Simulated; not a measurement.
# Cs4As4S4, RPBE: a self-consistent calculation at fixed positions

Program: an electronic-structure code (development build), plane waves with its own PAW datasets. The cell is a known structure type with other elements put in, then strained and with its atoms displaced. It was generated, and needn't be a real material.

## Input

Lengths are in Å, energies in eV and positions fractional. Keys for the starting density, mixing and convergence are left out.

```yaml
crystal:
  lattice:
    - [13.51003, -0.042227, 0.292419]
    - [-0.013959, 4.709644, 0.11992]
    - [0.140416, 0.174194, 6.37582]
  atoms:
    - { symbol: Cs, position: [0.175627, 0.251736, 0.057506] }
    - { symbol: Cs, position: [0.329943, 0.748748, 0.561392] }
    - { symbol: Cs, position: [0.673546, 0.254685, 0.432591] }
    - { symbol: Cs, position: [0.828522, 0.746902, 0.941461] }
    - { symbol: As, position: [0.01552, 0.247385, 0.345118] }
    - { symbol: As, position: [0.48443, 0.74661, 0.856847] }
    - { symbol: As, position: [0.515864, 0.238085, 0.154213] }
    - { symbol: As, position: [0.985815, 0.75027, 0.653573] }
    - { symbol: S, position: [0.16305, 0.746643, 0.820843] }
    - { symbol: S, position: [0.33647, 0.254325, 0.312093] }
    - { symbol: S, position: [0.665743, 0.744499, 0.683806] }
    - { symbol: S, position: [0.836809, 0.238657, 0.186899] }
kpoints:
  mp_grid: { grid: [2, 4, 3], shift: [0.0, 0.5, 0.0] }
magnetization:
  spin_polarized: false
scf:
  occupations: { method: fermi_dirac }
  lower_state_search: "off"
hamiltonian:
  pseudopotentials: { kind: paw }
  xc: rpbe
basis:
  ecutwfc: 420
```

## Result

- Free energy: -45785.2129 eV per cell, -3815.4344 eV per atom (its zero depends on the PAW datasets)
- Energy extrapolated to zero smearing: -45785.1947 eV per cell
- Valence electrons: 120
- k-points at the start of the run: 12
- Spin: not polarised

Electrons near each atom are the smooth valence density's integral over a sphere (radii in Å: Cs 1.40, As 1.40, S 1.32). The spheres may overlap, only waves up to 11 Å⁻¹ are summed, and the values aren't ionic charges.

| Atom | Electrons |
|---|---|
| Cs 1 | 6.87 |
| Cs 2 | 6.86 |
| Cs 3 | 6.87 |
| Cs 4 | 6.86 |
| As 5 | 13.63 |
| As 6 | 13.61 |
| As 7 | 13.64 |
| As 8 | 13.63 |
| S 9 | 5.32 |
| S 10 | 5.32 |
| S 11 | 5.30 |
| S 12 | 5.33 |

Long-wave Fourier components of the smooth valence density, as its integral over the cell times exp(-iG·r), in electrons:

| h k l | d, Å | Re | Im |
|---|---|---|---|
| 1 0 0 | 13.500 | -0.06 | -0.06 |
| 2 0 0 | 6.750 | 27.8 | 0.15 |
| 0 0 1 | 6.365 | 1.12 | -0.96 |
| 1 0 1 | 5.857 | -14.7 | 0.27 |
| 1 0 -1 | 5.662 | -15.4 | -1.01 |
| 2 0 1 | 4.736 | 0.28 | -0.26 |
| 0 1 0 | 4.705 | 0.46 | 0.05 |
| 2 0 -1 | 4.532 | 0.53 | 0.36 |
| 3 0 0 | 4.500 | 0.20 | -0.35 |
| 1 -1 0 | 4.453 | -0.17 | 0.20 |
| 1 1 0 | 4.432 | -0.11 | 0.31 |
| 0 1 1 | 3.883 | -57.6 | -0.78 |
| 2 -1 0 | 3.874 | 11.4 | -0.22 |
| 2 1 0 | 3.845 | -9.39 | 0.46 |

This state isn't known to be the ground state.
